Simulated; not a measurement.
# Sc3SnB, BLYP: a self-consistent calculation at fixed positions

Program: an electronic-structure code (development build), plane waves with its own PAW datasets. The cell matches entry 1511324 of the Crystallography Open Database, at 1.017 times its volume per atom.

## Input

Lengths are in Å, energies in eV and positions fractional. Keys for the starting density, mixing and convergence are left out.

```yaml
crystal:
  lattice:
    - [4.597172, 0.0, 0.0]
    - [0.0, 4.597172, 0.0]
    - [0.0, 0.0, 4.597172]
  atoms:
    - { symbol: Sc, position: [0.0, 0.5, 0.5] }
    - { symbol: Sc, position: [0.5, 0.0, 0.5] }
    - { symbol: Sc, position: [0.5, 0.5, 0.0] }
    - { symbol: Sn, position: [0.0, 0.0, 0.0] }
    - { symbol: B, position: [0.5, 0.5, 0.5] }
kpoints:
  mp_grid: { grid: [4, 4, 4], shift: [0.0, 0.0, 0.0] }
magnetization:
  spin_polarized: false
scf:
  occupations: { method: fermi_dirac }
  lower_state_search: "off"
hamiltonian:
  pseudopotentials: { kind: paw }
  xc: blyp
basis:
  ecutwfc: 420
```

## Result

- Free energy: -12625.1658 eV per cell, -2525.0332 eV per atom (its zero depends on the PAW datasets)
- Energy extrapolated to zero smearing: -12625.1344 eV per cell
- Valence electrons: 50
- k-points at the start of the run: 10
- Spin: not polarised

Electrons near each atom are the smooth valence density's integral over a sphere (radii in Å: Sc 1.40, Sn 1.40, B 1.15). The spheres may overlap, only waves up to 11 Å⁻¹ are summed, and the values aren't ionic charges.

| Atom | Electrons |
|---|---|
| Sc 1 | 9.67 |
| Sc 2 | 9.67 |
| Sc 3 | 9.67 |
| Sn 4 | 12.39 |
| B 5 | 3.04 |

Long-wave Fourier components of the smooth valence density, as its integral over the cell times exp(-iG·r), in electrons:

| h k l | d, Å | Re | Im |
|---|---|---|---|
| 0 0 1 | 4.597 | 0.09 | 0.00 |
| 0 1 0 | 4.597 | 0.09 | 0.00 |
| 1 0 0 | 4.597 | 0.09 | 0.00 |
| 0 1 1 | 3.251 | 3.87 | 0.00 |
| 0 1 -1 | 3.251 | 3.87 | 0.00 |
| 1 0 1 | 3.251 | 3.87 | 0.00 |
| 1 0 -1 | 3.251 | 3.87 | 0.00 |
| 1 1 0 | 3.251 | 3.87 | 0.00 |
| 1 -1 0 | 3.251 | 3.87 | 0.00 |
| 1 1 1 | 2.654 | 23.1 | 0.00 |
| 1 1 -1 | 2.654 | 23.1 | 0.00 |
| 1 -1 1 | 2.654 | 23.1 | 0.00 |
| 1 -1 -1 | 2.654 | 23.1 | 0.00 |
| 0 0 2 | 2.299 | 21.6 | 0.00 |

This state isn't known to be the ground state.
